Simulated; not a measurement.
# Gd2MoC3, PBE: a self-consistent calculation at fixed positions

Program: an electronic-structure code (development build), plane waves with its own PAW datasets. The cell is a crystal's, with a point defect. It was generated, and needn't be a real material.

## Input

Lengths are in Å, energies in eV and positions fractional. Keys for the starting density, mixing and convergence are left out.

```yaml
crystal:
  lattice:
    - [-0.013073, 3.396135, 0.054894]
    - [5.819439, -1.721177, 0.026957]
    - [2.16406, -0.095347, -5.400384]
  atoms:
    - { symbol: Gd, position: [0.371055, 0.759555, 0.824464] }
    - { symbol: Gd, position: [0.6671, 0.197204, 0.191223] }
    - { symbol: Mo, position: [0.15894, 0.306082, 0.669145] }
    - { symbol: C, position: [0.210379, 0.481005, 0.252824] }
    - { symbol: C, position: [0.768816, 0.497095, 0.763749] }
    - { symbol: C, position: [0.027579, 0.035335, 0.970277] }
kpoints:
  mp_grid: { grid: [6, 4, 4], shift: [0.5, 0.0, 0.0] }
magnetization:
  spin_polarized: false
scf:
  occupations: { method: fermi_dirac }
  lower_state_search: "off"
hamiltonian:
  pseudopotentials: { kind: paw }
  xc: pbe
total_charge: 1
basis:
  ecutwfc: 420
```

## Result

- Free energy: -24367.4360 eV per cell, -4061.2393 eV per atom (its zero depends on the PAW datasets)
- Energy extrapolated to zero smearing: -24366.6972 eV per cell
- Valence electrons: 61
- k-points at the start of the run: 48
- Spin: not polarised

Electrons near each atom are the smooth valence density's integral over a sphere (radii in Å: Gd 1.40, Mo 1.40, C 1.06). The spheres may overlap, only waves up to 11 Å⁻¹ are summed, and the values aren't ionic charges.

| Atom | Electrons |
|---|---|
| Gd 1 | 15.88 |
| Gd 2 | 15.92 |
| Mo 3 | 12.79 |
| C 4 | 3.41 |
| C 5 | 3.65 |
| C 6 | 3.72 |

Long-wave Fourier components of the smooth valence density, as its integral over the cell times exp(-iG·r), in electrons:

| h k l | d, Å | Re | Im |
|---|---|---|---|
| 0 0 1 | 5.418 | 10.3 | 9.95 |
| 0 1 0 | 5.416 | -1.90 | -11.1 |
| 0 1 1 | 4.800 | -9.44 | -0.47 |
| 0 1 -1 | 3.281 | 18.7 | 9.24 |
| 1 0 0 | 3.244 | -5.11 | -5.60 |
| 1 -1 0 | 3.235 | -12.6 | 11.7 |
| 1 -1 -1 | 2.965 | 1.27 | -7.47 |
| 1 0 1 | 2.884 | 11.1 | 4.66 |
| 0 1 2 | 2.877 | -15.2 | 5.17 |
| 0 2 1 | 2.876 | -12.7 | -10.7 |
| 0 0 2 | 2.709 | -18.7 | -3.17 |
| 0 2 0 | 2.708 | -16.4 | -0.85 |
| 1 0 -1 | 2.692 | -19.4 | 0.57 |
| 1 -1 1 | 2.622 | -14.2 | 5.45 |

This state isn't known to be the ground state.
